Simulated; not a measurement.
# Ta2Ni4Si6, a composed functional: a self-consistent calculation at fixed positions

Program: an electronic-structure code (development build), plane waves with its own PAW datasets. The cell is a known structure type with other elements put in, at an estimated volume. It was generated, and needn't be a real material.

## Input

Lengths are in Å, energies in eV and positions fractional. Keys for the starting density, mixing and convergence are left out.

```yaml
crystal:
  lattice:
    - [3.41455, 0.0, 0.0]
    - [0.0, 8.967724, 0.0]
    - [0.0, 0.0, 5.372656]
  atoms:
    - { symbol: Ta, position: [0.0, 0.60503, 0.0003] }
    - { symbol: Ta, position: [0.0, 0.39497, 0.5003] }
    - { symbol: Ni, position: [0.5, 0.03196, 0.0] }
    - { symbol: Ni, position: [0.5, 0.96804, 0.5] }
    - { symbol: Ni, position: [0.0, 0.28522, 0.003] }
    - { symbol: Ni, position: [0.0, 0.71478, 0.503] }
    - { symbol: Si, position: [0.5, 0.2218, 0.6822] }
    - { symbol: Si, position: [0.5, 0.7782, 0.1822] }
    - { symbol: Si, position: [0.5, 0.4328, 0.1676] }
    - { symbol: Si, position: [0.5, 0.5672, 0.6676] }
    - { symbol: Si, position: [0.0, 0.131, 0.3482] }
    - { symbol: Si, position: [0.0, 0.869, 0.8482] }
kpoints:
  mp_grid: { grid: [5, 2, 4], shift: [0.0, 0.0, 0.0] }
magnetization:
  spin_polarized: false
scf:
  occupations: { method: fermi_dirac, width: 0.0214 }
  lower_state_search: "off"
hamiltonian:
  pseudopotentials: { kind: paw }
  xc: { exchange: { rpbe: 0.74, slater: 0.26 }, correlation: pbesol }
basis:
  ecutwfc: 420
```

## Result

- Free energy: -46812.5382 eV per cell, -3901.0449 eV per atom (its zero depends on the PAW datasets)
- Energy extrapolated to zero smearing: -46812.5346 eV per cell
- Valence electrons: 122
- k-points at the start of the run: 18
- Spin: not polarised

Electrons near each atom are the smooth valence density's integral over a sphere (radii in Å: Ta 1.40, Ni 1.38, Si 1.40). The spheres may overlap, only waves up to 11 Å⁻¹ are summed, and the values aren't ionic charges.

| Atom | Electrons |
|---|---|
| Ta 1 | 11.76 |
| Ta 2 | 11.76 |
| Ni 3 | 17.78 |
| Ni 4 | 17.78 |
| Ni 5 | 18.01 |
| Ni 6 | 18.01 |
| Si 7 | 3.73 |
| Si 8 | 3.73 |
| Si 9 | 3.97 |
| Si 10 | 3.97 |
| Si 11 | 3.58 |
| Si 12 | 3.58 |

Long-wave Fourier components of the smooth valence density, as its integral over the cell times exp(-iG·r), in electrons:

| h k l | d, Å | Re | Im |
|---|---|---|---|
| 0 1 0 | 8.968 | 7.13 | 0.00 |
| 0 1 1 | 4.609 | -0.81 | -22.5 |
| 0 1 -1 | 4.609 | 0.81 | -22.5 |
| 0 2 0 | 4.484 | 3.63 | 0.00 |
| 0 2 1 | 3.442 | 0.72 | -10.6 |
| 0 2 -1 | 3.442 | -0.72 | -10.6 |
| 1 0 0 | 3.415 | 12.3 | 0.00 |
| 1 1 0 | 3.191 | -41.2 | 0.00 |
| 1 -1 0 | 3.191 | -41.2 | 0.00 |
| 0 3 0 | 2.989 | 41.1 | 0.00 |
| 1 1 1 | 2.744 | -2.26 | -12.6 |
| 1 1 -1 | 2.744 | 2.26 | -12.6 |
| 1 -1 1 | 2.744 | 2.26 | 12.6 |
| 1 -1 -1 | 2.744 | -2.26 | 12.6 |

This state isn't known to be the ground state.
